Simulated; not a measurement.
# N2GeSr2O2TeGd2, PBE: a self-consistent calculation at fixed positions

Program: an electronic-structure code (development build), plane waves with its own PAW datasets. The cell is a stack of two films. It was generated, and needn't be a real material.

## Input

Lengths are in Å, energies in eV and positions fractional. Keys for the starting density, mixing and convergence are left out.

```yaml
crystal:
  lattice:
    - [4.360427, 0.000257, -0.009855]
    - [2.180586, 6.33658, -0.001708]
    - [-0.019946, 0.004489, 8.819802]
  atoms:
    - { symbol: "N", position: [0.430204, 0.045239, 0.33179] }
    - { symbol: "N", position: [0.174217, 0.522347, 0.178023] }
    - { symbol: Ge, position: [0.306638, 0.26873, 0.255291] }
    - { symbol: Sr, position: [0.553669, 0.691294, 0.134034] }
    - { symbol: Sr, position: [0.998563, 0.863194, 0.375918] }
    - { symbol: O, position: [0.862445, 0.25603, 0.70403] }
    - { symbol: O, position: [0.366695, 0.175472, 0.923627] }
    - { symbol: Te, position: [0.587957, 0.804607, 0.605248] }
    - { symbol: Gd, position: [0.988537, 0.002044, 0.886386] }
    - { symbol: Gd, position: [0.278542, 0.422032, 0.743371] }
kpoints:
  mp_grid: { grid: [5, 3, 2], shift: [0.0, 0.5, 0.0] }
magnetization:
  spin_polarized: false
scf:
  occupations: { method: fermi_dirac }
  lower_state_search: "off"
hamiltonian:
  pseudopotentials: { kind: paw }
  xc: pbe
basis:
  ecutwfc: 420
```

## Result

- Free energy: -38921.0153 eV per cell, -3892.1015 eV per atom (its zero depends on the PAW datasets)
- Energy extrapolated to zero smearing: -38920.1203 eV per cell
- Valence electrons: 108
- k-points at the start of the run: 16
- Spin: not polarised

Electrons near each atom are the smooth valence density's integral over a sphere (radii in Å: N 1.02, Ge 1.40, Sr 1.40, O 0.95, Te 1.40, Gd 1.40). The spheres may overlap, only waves up to 11 Å⁻¹ are summed, and the values aren't ionic charges.

| Atom | Electrons |
|---|---|
| N 1 | 5.09 |
| N 2 | 4.88 |
| Ge 3 | 14.28 |
| Sr 4 | 8.14 |
| Sr 5 | 8.20 |
| O 6 | 5.55 |
| O 7 | 5.57 |
| Te 8 | 14.21 |
| Gd 9 | 15.86 |
| Gd 10 | 15.80 |

Long-wave Fourier components of the smooth valence density, as its integral over the cell times exp(-iG·r), in electrons:

| h k l | d, Å | Re | Im |
|---|---|---|---|
| 0 0 1 | 8.820 | 2.44 | 10.5 |
| 0 1 0 | 6.336 | 9.70 | -4.70 |
| 0 1 1 | 5.149 | 4.67 | -9.98 |
| 0 1 -1 | 5.144 | -2.50 | -11.4 |
| 0 0 2 | 4.410 | -26.9 | 2.83 |
| 1 1 0 | 4.123 | -12.6 | 10.5 |
| 1 0 0 | 4.123 | -4.84 | -19.4 |
| 1 0 -1 | 3.742 | 15.3 | -14.1 |
| 1 1 -1 | 3.741 | 8.57 | -9.01 |
| 1 1 1 | 3.730 | 11.4 | 14.4 |
| 1 0 1 | 3.728 | 0.50 | -0.41 |
| 0 1 2 | 3.621 | 30.4 | 43.3 |
| 0 1 -2 | 3.618 | 3.08 | -3.49 |
| 0 2 0 | 3.168 | -5.22 | 12.5 |

This state isn't known to be the ground state.
